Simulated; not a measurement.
# Eu4Ge4Mg4, PBE: a self-consistent calculation at fixed positions

Program: an electronic-structure code (development build), plane waves with its own PAW datasets. The cell is disordered. It was generated, and needn't be a real material.

## Input

Lengths are in Å, energies in eV and positions fractional. Keys for the starting density, mixing and convergence are left out.

```yaml
crystal:
  lattice:
    - [7.532459, -3.852538, 1.66825]
    - [1.003278, 5.642992, -0.734713]
    - [-0.715323, -0.303572, 7.448725]
  atoms:
    - { symbol: Eu, position: [0.376682, 0.885189, 0.15113] }
    - { symbol: Eu, position: [0.669545, 0.054375, 0.445983] }
    - { symbol: Eu, position: [0.697726, 0.569301, 0.072434] }
    - { symbol: Eu, position: [0.990399, 0.856556, 0.727189] }
    - { symbol: Ge, position: [0.989555, 0.320433, 0.597361] }
    - { symbol: Ge, position: [0.015684, 0.003701, 0.313156] }
    - { symbol: Ge, position: [0.232698, 0.283044, 0.109954] }
    - { symbol: Ge, position: [0.893556, 0.182461, 0.091289] }
    - { symbol: Mg, position: [0.05002, 0.563855, 0.322699] }
    - { symbol: Mg, position: [0.144032, 0.506796, 0.882969] }
    - { symbol: Mg, position: [0.666318, 0.013057, 0.855973] }
    - { symbol: Mg, position: [0.377557, 0.097628, 0.767833] }
kpoints:
  mp_grid: { grid: [3, 4, 3], shift: [0.0, 0.5, 0.5] }
magnetization:
  spin_polarized: false
scf:
  occupations: { method: fermi_dirac }
  lower_state_search: "off"
hamiltonian:
  pseudopotentials: { kind: paw }
  xc: pbe
basis:
  ecutwfc: 420
```

## Result

- Free energy: -59914.1957 eV per cell, -4992.8496 eV per atom (its zero depends on the PAW datasets)
- Energy extrapolated to zero smearing: -59912.4124 eV per cell
- Valence electrons: 164
- k-points at the start of the run: 18
- Spin: not polarised

Electrons near each atom are the smooth valence density's integral over a sphere (radii in Å: Eu 1.40, Ge 1.40, Mg 1.40). The spheres may overlap, only waves up to 11 Å⁻¹ are summed, and the values aren't ionic charges.

| Atom | Electrons |
|---|---|
| Eu 1 | 14.79 |
| Eu 2 | 14.78 |
| Eu 3 | 14.71 |
| Eu 4 | 14.79 |
| Ge 5 | 13.02 |
| Ge 6 | 12.99 |
| Ge 7 | 12.92 |
| Ge 8 | 12.98 |
| Mg 9 | 9.10 |
| Mg 10 | 9.06 |
| Mg 11 | 9.03 |
| Mg 12 | 8.85 |

Long-wave Fourier components of the smooth valence density, as its integral over the cell times exp(-iG·r), in electrons:

| h k l | d, Å | Re | Im |
|---|---|---|---|
| 1 0 0 | 8.177 | 33.3 | 4.14 |
| 0 0 1 | 7.342 | 20.8 | -14.4 |
| 1 0 1 | 5.681 | -16.2 | -6.41 |
| 0 1 0 | 5.431 | 28.1 | -15.5 |
| 1 -1 0 | 5.296 | -11.4 | 18.2 |
| 1 0 -1 | 5.269 | -12.1 | -10.3 |
| 1 -1 1 | 4.764 | 18.7 | -5.70 |
| 0 1 -1 | 4.723 | -11.1 | 0.36 |
| 2 0 0 | 4.089 | 10.8 | -7.62 |
| 0 1 1 | 4.080 | -12.7 | 1.91 |
| 1 1 0 | 4.014 | -13.4 | -0.16 |
| 1 -1 -1 | 3.943 | 3.64 | 1.09 |
| 2 -1 0 | 3.855 | 5.65 | 12.3 |
| 2 -1 1 | 3.696 | 10.3 | 7.96 |

This state isn't known to be the ground state.
